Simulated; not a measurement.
# Cs2PdC2, r2SCAN +U with spin-orbit coupling: a self-consistent calculation at fixed positions

Program: an electronic-structure code (development build), plane waves with its own PAW datasets. The cell matches entry 1526416 of the Crystallography Open Database, at 1.045 times its volume per atom.

## Input

Lengths are in Å, energies in eV and positions fractional. Keys for the starting density, mixing and convergence are left out.

```yaml
crystal:
  lattice:
    - [2.853181, 4.941854, 0.0]
    - [-2.853181, 4.941854, 0.0]
    - [0.0, 0.0, 5.375565]
  atoms:
    - { symbol: Cs, position: [0.3333, 0.3334, 0.2736] }
    - { symbol: Cs, position: [0.6667, 0.6666, 0.7264] }
    - { symbol: Pd, position: [0.0, 0.0, 0.0], spin: 1, spin_axis: [0.0, 0.0, 1.0] }
    - { symbol: C, position: [0.0, 0.0, 0.3811] }
    - { symbol: C, position: [0.0, 0.0, 0.6189] }
kpoints:
  mp_grid: { grid: [4, 4, 4], shift: [0.0, 0.0, 0.0] }
magnetization:
  noncollinear: true
  spin_orbit: true
scf:
  occupations: { method: fermi_dirac }
hamiltonian:
  pseudopotentials: { kind: paw_fr }
  xc: r2scan
  hubbard:
    projectors: all-electron-ortho-atomic
    sites: [{ species: Pd, l: d, u_eff: 3.65 }]
basis:
  ecutwfc: 500
```

## Result

- Free energy: -18827.3716 eV per cell, -3765.4743 eV per atom (its zero depends on the PAW datasets)
- Energy extrapolated to zero smearing: -18827.3716 eV per cell
- Valence electrons: 44
- k-points at the start of the run: 24
- Spin: spinor wavefunctions, with every site's spin moment under 0.01 μB

Electrons near each atom are the smooth valence density's integral over a sphere (radii in Å: Cs 1.40, Pd 1.40, C 1.06). The spheres may overlap, only waves up to 11 Å⁻¹ are summed, and the values aren't ionic charges.

| Atom | Electrons |
|---|---|
| Cs 1 | 6.69 |
| Cs 2 | 6.69 |
| Pd 3 | 17.55 |
| C 4 | 4.20 |
| C 5 | 4.20 |

Eigenvalues of the Hubbard occupation matrices (spin and orbital together):

- Pd 3 4d: 0.87 0.87 0.95 0.95 0.96 0.96 0.99 0.99 0.99 0.99

Long-wave Fourier components of the smooth valence density, as its integral over the cell times exp(-iG·r), in electrons:

| h k l | d, Å | Re | Im |
|---|---|---|---|
| 0 0 1 | 5.376 | 8.83 | 0.00 |
| 0 1 0 | 4.942 | 16.4 | 0.00 |
| 1 0 0 | 4.942 | 16.4 | 0.00 |
| 1 1 0 | 4.942 | 16.4 | 0.00 |
| 0 1 1 | 3.638 | 2.72 | 0.00 |
| 0 1 -1 | 3.638 | 17.0 | 0.00 |
| 1 0 1 | 3.638 | 2.72 | 0.00 |
| 1 0 -1 | 3.638 | 17.0 | 0.00 |
| 1 1 1 | 3.638 | 17.0 | 0.00 |
| 1 1 -1 | 3.638 | 2.72 | 0.00 |
| 1 -1 0 | 2.853 | 20.8 | 0.00 |
| 1 2 0 | 2.853 | 20.8 | 0.00 |
| 2 1 0 | 2.853 | 20.8 | 0.00 |
| 0 0 2 | 2.688 | 6.69 | 0.00 |

This state isn't known to be the ground state.
